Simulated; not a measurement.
# Ni2S2Tl, RPBE: a self-consistent calculation at fixed positions

Program: an electronic-structure code (development build), plane waves with its own PAW datasets. The cell matches entry 1538745 of the Crystallography Open Database, at 1.001 times its volume per atom.

## Input

Lengths are in Å, energies in eV and positions fractional. Keys for the starting density, mixing and convergence are left out.

```yaml
crystal:
  lattice:
    - [-1.896746, 1.896746, 6.38751224]
    - [1.896746, -1.896746, 6.38751224]
    - [1.896746, 1.896746, -6.38751224]
  atoms:
    - { symbol: Ni, position: [0.75, 0.25, 0.5], spin: 2, spin_axis: [0.21647, 0.6494, -0.72899] }
    - { symbol: Ni, position: [0.25, 0.75, 0.5], spin: 2, spin_axis: [-0.28338, -0.09446, 0.95434] }
    - { symbol: S, position: [0.36, 0.36, 0.0] }
    - { symbol: S, position: [0.64, 0.64, 0.0] }
    - { symbol: Tl, position: [0.0, 0.0, 0.0] }
kpoints:
  mp_grid: { grid: [5, 5, 7], shift: [0.0, 0.0, 0.5] }
magnetization:
  noncollinear: true
  spin_orbit: false
scf:
  occupations: { method: fermi_dirac, width: 0.0919 }
hamiltonian:
  pseudopotentials: { kind: paw }
  xc: rpbe
basis:
  ecutwfc: 420
```

## Result

- Free energy: -24960.9495 eV per cell, -4992.1899 eV per atom (its zero depends on the PAW datasets)
- Energy extrapolated to zero smearing: -24960.8682 eV per cell
- Valence electrons: 61
- k-points at the start of the run: 54
- Spin: spinor wavefunctions
- Total spin moment of the cell: about (-0.2, 1.6, 0.7) μB

Electrons near each atom are the smooth valence density's integral over a sphere (radii in Å: Ni 1.38, S 1.32, Tl 1.40). The spheres may overlap, only waves up to 11 Å⁻¹ are summed, and the values aren't ionic charges. The spin moments are the program's own, under a smooth weight round each atom that overlaps its neighbours', so an atom can show some of a neighbour's spin and they needn't add up to the total.

| Atom | Electrons | Spin moment (x, y, z), μB |
|---|---|---|
| Ni 1 | 17.68 | -0.08, 0.63, 0.26 |
| Ni 2 | 17.68 | -0.08, 0.63, 0.26 |
| S 3 | 5.38 | -0.02, 0.13, 0.05 |
| S 4 | 5.38 | -0.02, 0.13, 0.05 |
| Tl 5 | 11.21 | 0.00, 0.01, 0.00 |

Long-wave Fourier components of the smooth valence density, as its integral over the cell times exp(-iG·r), in electrons:

| h k l | d, Å | Re | Im |
|---|---|---|---|
| 1 1 -1 | 6.388 | -24.4 | 0.00 |
| 0 1 0 | 3.636 | 3.87 | 0.00 |
| 0 1 -1 | 3.636 | 3.87 | 0.00 |
| 1 0 0 | 3.636 | 3.87 | 0.00 |
| 1 0 -1 | 3.636 | 3.87 | 0.00 |
| 2 2 -2 | 3.194 | 29.9 | 0.00 |
| 1 2 -1 | 2.833 | 10.5 | 0.00 |
| 1 2 -2 | 2.833 | 10.5 | 0.00 |
| 2 1 -1 | 2.833 | 10.5 | 0.00 |
| 2 1 -2 | 2.833 | 10.5 | 0.00 |
| 1 -1 0 | 2.682 | -15.3 | 0.00 |
| 0 0 1 | 2.682 | -15.3 | 0.00 |
| 0 2 -1 | 2.473 | 29.3 | 0.00 |
| 1 1 0 | 2.473 | 29.3 | 0.00 |

This state isn't known to be the ground state.
